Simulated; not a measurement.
# CrO2H, a composed functional: a self-consistent calculation at fixed positions

Program: an electronic-structure code (development build), plane waves with its own PAW datasets. The cell is strained, with displaced atoms. It was generated, and needn't be a real material.

## Input

Lengths are in Å, energies in eV and positions fractional. Keys for the starting density, mixing and convergence are left out.

```yaml
crystal:
  lattice:
    - [2.986707, 0.081982, -0.007233]
    - [-1.422355, 2.564684, 0.043111]
    - [-0.05822, -1.668466, 4.538944]
  atoms:
    - { symbol: Cr, position: [0.981887, 0.996868, 0.987448], spin: 3.0 }
    - { symbol: O, position: [0.614852, 0.202946, 0.794808] }
    - { symbol: O, position: [0.414416, 0.783236, 0.234675] }
    - { symbol: H, position: [0.523474, 0.987439, 0.47179] }
kpoints:
  mp_grid: { grid: [4, 4, 2], shift: [0, 0, 0] }
magnetization:
  spin_polarized: true
scf:
  occupations: { method: gaussian, width: 0.0996 }
hamiltonian:
  pseudopotentials: { kind: paw }
  xc:
    exchange: hjs_pbesol
    correlation: pbesol
    exx: { coeff: 0.249, omega: 0.267 }
basis:
  ecutwfc: 420
```

## Result

The hybrid ran on the mesh above. Its free energy and density were then corrected to a 7×7×4 mesh, by adding the change that a PBEsol run showed between the two meshes.

- Free energy: -4499.4768 eV per cell, -1124.8692 eV per atom (its zero depends on the PAW datasets)
- Valence electrons: 27
- k-points at the start of the run: 20
- Spin: collinear
- Total spin moment of the cell: about 3.0 μB

Electrons near each atom are the smooth valence density's integral over a sphere (radii in Å: Cr 1.40, O 0.95, H 0.66). The spheres may overlap, only waves up to 11 Å⁻¹ are summed, and the values aren't ionic charges. The spin moments are the program's own, from other spheres that don't overlap.

| Atom | Electrons | Spin moment, μB |
|---|---|---|
| Cr 1 | 14.10 | 2.32 |
| O 2 | 5.83 | 0.00 |
| O 3 | 5.85 | 0.00 |
| H 4 | 0.81 | 0.01 |

Long-wave Fourier components of the smooth valence density, as the integral over the cell of the density times exp(-iG·r), in electrons:

| h k l | d, Å | Re | Im |
|---|---|---|---|
| 0 0 1 | 4.564 | 12.6 | 0.57 |
| 1 0 0 | 2.608 | 1.37 | 1.65 |
| 0 1 -1 | 2.542 | 0.69 | -1.45 |
| 1 -1 0 | 2.496 | 1.70 | 1.65 |
| 1 0 -1 | 2.464 | 11.7 | 0.18 |
| 0 1 0 | 2.457 | 10.3 | 0.26 |
| 1 -1 1 | 2.357 | 11.4 | 0.48 |
| 0 0 2 | 2.282 | 1.22 | 2.55 |
| 1 0 1 | 2.107 | 2.51 | 2.27 |
| 1 -1 -1 | 2.054 | 2.28 | 0.19 |
| 0 1 -2 | 2.042 | 3.43 | -1.87 |
| 0 1 1 | 1.915 | 11.7 | 0.25 |
| 1 0 -2 | 1.895 | 11.4 | 0.37 |
| 1 -1 2 | 1.840 | 10.4 | -0.18 |

This state isn't known to be the ground state. The atoms' spin moments are those before the correction to the finer mesh. A hybrid can settle in a wrong state on a partly filled d or f shell, so these values are doubtful.
